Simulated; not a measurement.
# Li4Ca2, a composed functional: a self-consistent calculation at fixed positions

Program: an electronic-structure code (development build), plane waves with its own PAW datasets. The cell is strained, with displaced atoms. It was generated, and needn't be a real material.

## Input

Lengths are in Å, energies in eV and positions fractional. Keys for the starting density, mixing and convergence are left out.

```yaml
crystal:
  lattice:
    - [0.028011, 4.533038, 4.421823]
    - [4.506975, -0.011422, 4.461255]
    - [4.489644, 4.555139, 0.005909]
  atoms:
    - { symbol: Li, position: [0.649391, 0.640015, 0.612431] }
    - { symbol: Li, position: [0.117696, 0.578278, 0.672623] }
    - { symbol: Li, position: [0.646471, 0.57799, 0.147328] }
    - { symbol: Li, position: [0.649736, 0.086688, 0.603144] }
    - { symbol: Ca, position: [0.977237, 0.982754, 0.010968] }
    - { symbol: Ca, position: [0.249459, 0.268581, 0.240837] }
kpoints:
  mp_grid: { grid: [4, 4, 4], shift: [0.0, 0.0, 0.0] }
magnetization:
  spin_polarized: false
scf:
  occupations: { method: cold, width: 0.1941 }
  lower_state_search: "off"
hamiltonian:
  pseudopotentials: { kind: paw }
  xc:
    exchange: { pbe: { weight: 1.0, kappa: 1.24, mu: 0.2149 } }
    correlation: pbesol
basis:
  ecutwfc: 420
```

## Result

- Free energy: -4465.7593 eV per cell, -744.2932 eV per atom (its zero depends on the PAW datasets)
- Energy extrapolated to zero smearing: -4465.7573 eV per cell
- Valence electrons: 32
- k-points at the start of the run: 36
- Spin: not polarised

Electrons near each atom are the smooth valence density's integral over a sphere (radii in Å: Li 1.40, Ca 1.40). The spheres may overlap, only waves up to 11 Å⁻¹ are summed, and the values aren't ionic charges.

| Atom | Electrons |
|---|---|
| Li 1 | 2.45 |
| Li 2 | 2.44 |
| Li 3 | 2.45 |
| Li 4 | 2.44 |
| Ca 5 | 8.30 |
| Ca 6 | 8.29 |

Long-wave Fourier components of the smooth valence density, as its integral over the cell times exp(-iG·r), in electrons:

| h k l | d, Å | Re | Im |
|---|---|---|---|
| 0 1 0 | 5.211 | 3.06 | -3.98 |
| 1 1 1 | 5.194 | 5.45 | 4.99 |
| 0 0 1 | 5.184 | 4.74 | -5.06 |
| 1 0 0 | 5.150 | 5.17 | -2.42 |
| 1 0 1 | 4.550 | 1.02 | -0.06 |
| 0 1 1 | 4.484 | -1.25 | 0.52 |
| 1 1 0 | 4.438 | -1.34 | 2.57 |
| 1 1 2 | 3.198 | 11.4 | 1.22 |
| 1 -1 0 | 3.190 | 11.5 | 1.15 |
| 0 1 -1 | 3.189 | 11.2 | -0.23 |
| 1 2 1 | 3.171 | 11.3 | 1.48 |
| 2 1 1 | 3.165 | 11.3 | 1.87 |
| 1 0 -1 | 3.139 | 11.3 | -0.66 |
| 1 -1 1 | 2.740 | 6.47 | -8.86 |

This state isn't known to be the ground state.
